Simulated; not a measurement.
# Hg2Pd2, r2SCAN: a self-consistent calculation at fixed positions

Program: an electronic-structure code (development build), plane waves with its own PAW datasets. The cell is a known structure type with other elements put in, at an estimated volume. It was generated, and needn't be a real material.

## Input

Lengths are in Å, energies in eV and positions fractional. Keys for the starting density, mixing and convergence are left out.

```yaml
crystal:
  lattice:
    - [4.576753, 0.0, 0.0]
    - [0.0, 4.576753, 0.0]
    - [0.0, 0.0, 3.735077]
  atoms:
    - { symbol: Hg, position: [0.0, 0.5, 0.5] }
    - { symbol: Hg, position: [0.5, 0.0, 0.5] }
    - { symbol: Pd, position: [0.0, 0.0, 0.0] }
    - { symbol: Pd, position: [0.5, 0.5, 0.0] }
kpoints:
  mp_grid: { grid: [4, 4, 5], shift: [0.0, 0.0, 0.5] }
magnetization:
  spin_polarized: false
scf:
  occupations: { method: cold, width: 0.0768 }
  lower_state_search: "off"
hamiltonian:
  pseudopotentials: { kind: paw }
  xc: r2scan
basis:
  ecutwfc: 500
```

## Result

- Free energy: -41627.7008 eV per cell, -10406.9252 eV per atom (its zero depends on the PAW datasets)
- Energy extrapolated to zero smearing: -41627.6997 eV per cell
- Valence electrons: 76
- k-points at the start of the run: 18
- Spin: not polarised

Electrons near each atom are the smooth valence density's integral over a sphere (radii in Å: Hg 1.40, Pd 1.40). The spheres may overlap, only waves up to 11 Å⁻¹ are summed, and the values aren't ionic charges.

| Atom | Electrons |
|---|---|
| Hg 1 | 18.56 |
| Hg 2 | 18.56 |
| Pd 3 | 17.11 |
| Pd 4 | 17.11 |

Long-wave Fourier components of the smooth valence density, as its integral over the cell times exp(-iG·r), in electrons:

| h k l | d, Å | Re | Im |
|---|---|---|---|
| 0 0 1 | 3.735 | -2.10 | 0.00 |
| 1 1 0 | 3.236 | -1.81 | 0.00 |
| 1 -1 0 | 3.236 | -1.81 | 0.00 |
| 1 1 1 | 2.446 | 39.7 | 0.00 |
| 1 1 -1 | 2.446 | 39.7 | 0.00 |
| 1 -1 1 | 2.446 | 39.7 | 0.00 |
| 1 -1 -1 | 2.446 | 39.7 | 0.00 |
| 0 2 0 | 2.288 | 36.7 | 0.00 |
| 2 0 0 | 2.288 | 36.7 | 0.00 |
| 0 2 1 | 1.951 | -0.60 | 0.00 |
| 0 2 -1 | 1.951 | -0.60 | 0.00 |
| 2 0 1 | 1.951 | -0.60 | 0.00 |
| 2 0 -1 | 1.951 | -0.60 | 0.00 |
| 0 0 2 | 1.867 | 27.2 | 0.00 |

This state isn't known to be the ground state.
